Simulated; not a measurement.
# Se, PBE: a self-consistent calculation at fixed positions

Program: an electronic-structure code (development build), plane waves with its own PAW datasets. The system is an isolated atom, molecule or cluster in a periodic box.

## Input

Lengths are in Å, energies in eV and positions fractional. Keys for the starting density, mixing and convergence are left out.

```yaml
crystal:
  lattice:
    - [9.830369, 0.0, 0.0]
    - [0.0, 11.061562, 0.0]
    - [0.0, 0.0, 10.841759]
  atoms:
    - { symbol: Se, position: [0.929073, 0.046701, 0.930455] }
kpoints:
  mp_grid: { grid: [1, 1, 1], shift: [0.0, 0.0, 0.0] }
magnetization:
  spin_polarized: false
scf:
  occupations: { method: fermi_dirac }
  lower_state_search: "off"
hamiltonian:
  pseudopotentials: { kind: paw }
  xc: pbe
basis:
  ecutwfc: 420
```

## Result

- Free energy: -5465.9666 eV per cell, -5465.9666 eV per atom (its zero depends on the PAW datasets)
- Energy extrapolated to zero smearing: -5465.7757 eV per cell
- Valence electrons: 16
- k-points at the start of the run: 1
- Spin: not polarised

Electrons near each atom are the smooth valence density's integral over a sphere (radii in Å: Se 1.40). The spheres may overlap, only waves up to 11 Å⁻¹ are summed, and the values aren't ionic charges.

| Atom | Electrons |
|---|---|
| Se 1 | 14.45 |

Long-wave Fourier components of the smooth valence density, as its integral over the cell times exp(-iG·r), in electrons:

| h k l | d, Å | Re | Im |
|---|---|---|---|
| 0 1 0 | 11.062 | 14.8 | -4.46 |
| 0 0 1 | 10.842 | 14.0 | 6.52 |
| 1 0 0 | 9.830 | 13.8 | 6.59 |
| 0 1 1 | 7.743 | 14.7 | 2.13 |
| 0 1 -1 | 7.743 | 11.1 | -9.93 |
| 1 1 0 | 7.348 | 14.6 | 2.24 |
| 1 -1 0 | 7.348 | 10.9 | 9.95 |
| 1 0 1 | 7.282 | 9.37 | 11.4 |
| 1 0 -1 | 7.282 | 14.7 | 0.13 |
| 1 1 1 | 6.083 | 11.9 | 7.93 |
| 1 1 -1 | 6.083 | 13.7 | -4.01 |
| 1 -1 1 | 6.083 | 5.49 | 13.2 |
| 1 -1 -1 | 6.083 | 13.6 | 4.25 |
| 0 2 0 | 5.531 | 11.6 | -7.73 |

This state isn't known to be the ground state.
